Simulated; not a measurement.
# CuKZr2B2, PBE: a self-consistent calculation at fixed positions

Program: an electronic-structure code (development build), plane waves with its own PAW datasets. The cell is a known structure type with other elements put in, at an estimated volume. It was generated, and needn't be a real material.

## Input

Lengths are in Å, energies in eV and positions fractional. Keys for the starting density, mixing and convergence are left out.

```yaml
crystal:
  lattice:
    - [0.0, 4.166537, 0.0]
    - [4.166537, 0.0, 0.0]
    - [2.083268, 2.083268, -5.243558]
  atoms:
    - { symbol: Cu, position: [0.0, 0.0, 0.0] }
    - { symbol: K, position: [0.581, 0.581, 0.838] }
    - { symbol: Zr, position: [0.266, 0.766, 0.468] }
    - { symbol: Zr, position: [0.766, 0.266, 0.468] }
    - { symbol: B, position: [0.833, 0.833, 0.334] }
    - { symbol: B, position: [0.159, 0.159, 0.682] }
kpoints:
  mp_grid: { grid: [5, 5, 4], shift: [0.5, 0.5, 0.5] }
magnetization:
  spin_polarized: false
scf:
  occupations: { method: fermi_dirac, width: 0.0213 }
  lower_state_search: "off"
hamiltonian:
  pseudopotentials: { kind: paw }
  xc: pbe
basis:
  ecutwfc: 420
```

## Result

- Free energy: -16837.1518 eV per cell, -2806.1920 eV per atom (its zero depends on the PAW datasets)
- Energy extrapolated to zero smearing: -16837.1497 eV per cell
- Valence electrons: 58
- k-points at the start of the run: 30
- Spin: not polarised

Electrons near each atom are the smooth valence density's integral over a sphere (radii in Å: Cu 1.40, K 1.40, Zr 1.40, B 1.15). The spheres may overlap, only waves up to 11 Å⁻¹ are summed, and the values aren't ionic charges.

| Atom | Electrons |
|---|---|
| Cu 1 | 19.39 |
| K 2 | 8.18 |
| Zr 3 | 10.55 |
| Zr 4 | 10.55 |
| B 5 | 3.63 |
| B 6 | 3.52 |

Long-wave Fourier components of the smooth valence density, as its integral over the cell times exp(-iG·r), in electrons:

| h k l | d, Å | Re | Im |
|---|---|---|---|
| 0 0 1 | 5.244 | 0.48 | 2.52 |
| 0 1 1 | 3.872 | 12.8 | -3.06 |
| 1 0 1 | 3.872 | 12.8 | -3.06 |
| 0 1 0 | 3.872 | 12.8 | 3.06 |
| 1 0 0 | 3.872 | 12.8 | 3.06 |
| 1 -1 0 | 2.946 | 10.8 | 0.00 |
| 1 1 1 | 2.946 | 10.8 | 0.00 |
| 0 1 2 | 2.678 | 11.0 | -4.26 |
| 0 1 -1 | 2.678 | 11.0 | 4.26 |
| 1 0 2 | 2.678 | 11.0 | -4.26 |
| 1 0 -1 | 2.678 | 11.0 | 4.26 |
| 0 0 2 | 2.622 | 19.9 | 8.21 |
| 1 1 0 | 2.568 | 24.1 | -5.60 |
| 1 1 2 | 2.568 | 24.1 | 5.61 |

This state isn't known to be the ground state.
